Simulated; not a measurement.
# Pr2F6, PBE +U: a self-consistent calculation at fixed positions

Program: an electronic-structure code (development build), plane waves with its own PAW datasets. The cell is a known structure type with other elements put in, at an estimated volume. It was generated, and needn't be a real material.

## Input

Lengths are in Å, energies in eV and positions fractional. Keys for the starting density, mixing and convergence are left out.

```yaml
crystal:
  lattice:
    - [5.788232, 0.0, 0.0]
    - [-2.894116, 5.012756, 0.0]
    - [-2.894116, 1.670915, 5.016912]
  atoms:
    - { symbol: Pr, position: [0.0, 0.0, 0.0], spin: 2.0 }
    - { symbol: Pr, position: [0.5, 0.5, 0.5], spin: 2.0 }
    - { symbol: F, position: [0.6501, 0.75, 0.75] }
    - { symbol: F, position: [0.25, 0.1501, 0.75] }
    - { symbol: F, position: [0.8499, 0.3499, 0.75] }
    - { symbol: F, position: [0.3499, 0.25, 0.25] }
    - { symbol: F, position: [0.75, 0.8499, 0.25] }
    - { symbol: F, position: [0.1501, 0.6501, 0.25] }
kpoints:
  mp_grid: { grid: [4, 4, 4], shift: [0.0, 0.0, 0.0] }
magnetization:
  spin_polarized: true
scf:
  occupations: { method: gaussian, width: 0.0763 }
hamiltonian:
  pseudopotentials: { kind: paw }
  xc: pbe
  hubbard:
    projectors: all-electron-ortho-atomic
    sites:
      - { species: Pr, l: f, u_eff: 2.91 }
      - { species: F, l: p, u_eff: 0.0 }
    v: [{ species: [Pr, F], l: [f, p], v: 0.55, r_cut: 2.601 }]
basis:
  ecutwfc: 420
```

## Result

- Free energy: -18732.1754 eV per cell, -2341.5219 eV per atom (its zero depends on the PAW datasets)
- Energy extrapolated to zero smearing: -18732.1754 eV per cell
- Valence electrons: 68
- k-points at the start of the run: 36 (the crystal's symmetry wasn't imposed)
- Spin: collinear
- Total spin moment of the cell: about 4.0 μB

Electrons near each atom are the smooth valence density's integral over a sphere (radii in Å: Pr 1.40, F 0.96). The spheres may overlap, only waves up to 11 Å⁻¹ are summed, and the values aren't ionic charges. The spin moments are the program's own, from other spheres that don't overlap.

| Atom | Electrons | Spin moment, μB |
|---|---|---|
| Pr 1 | 10.76 | 1.85 |
| Pr 2 | 10.76 | 1.85 |
| F 3 | 6.78 | 0.00 |
| F 4 | 6.78 | -0.01 |
| F 5 | 6.78 | 0.00 |
| F 6 | 6.78 | 0.00 |
| F 7 | 6.78 | -0.01 |
| F 8 | 6.78 | 0.00 |

Long-wave Fourier components of the smooth valence density, as its integral over the cell times exp(-iG·r), in electrons:

| h k l | d, Å | Re | Im |
|---|---|---|---|
| 1 0 -1 | 4.172 | 23.8 | 0.00 |
| 1 -1 0 | 4.172 | 23.8 | 0.00 |
| 0 1 1 | 4.172 | 23.8 | 0.00 |
| 0 1 -1 | 3.009 | 4.62 | 0.00 |
| 1 0 1 | 3.009 | 4.60 | 0.00 |
| 1 -1 -2 | 3.009 | 4.62 | 0.00 |
| 1 1 0 | 2.894 | -3.29 | 0.00 |
| 1 -2 -1 | 2.894 | -3.31 | 0.00 |
| 2 -1 -1 | 2.894 | -3.29 | 0.00 |
| 0 0 2 | 2.509 | -21.0 | 0.00 |
| 1 1 -1 | 2.507 | -21.0 | 0.00 |
| 1 -2 0 | 2.507 | 21.0 | 0.00 |
| 2 -1 0 | 2.507 | -21.0 | 0.00 |
| 2 -1 -2 | 2.507 | 21.0 | 0.00 |

This state isn't known to be the ground state. An open f shell has many self-consistent states, and a run often ends in a higher one.
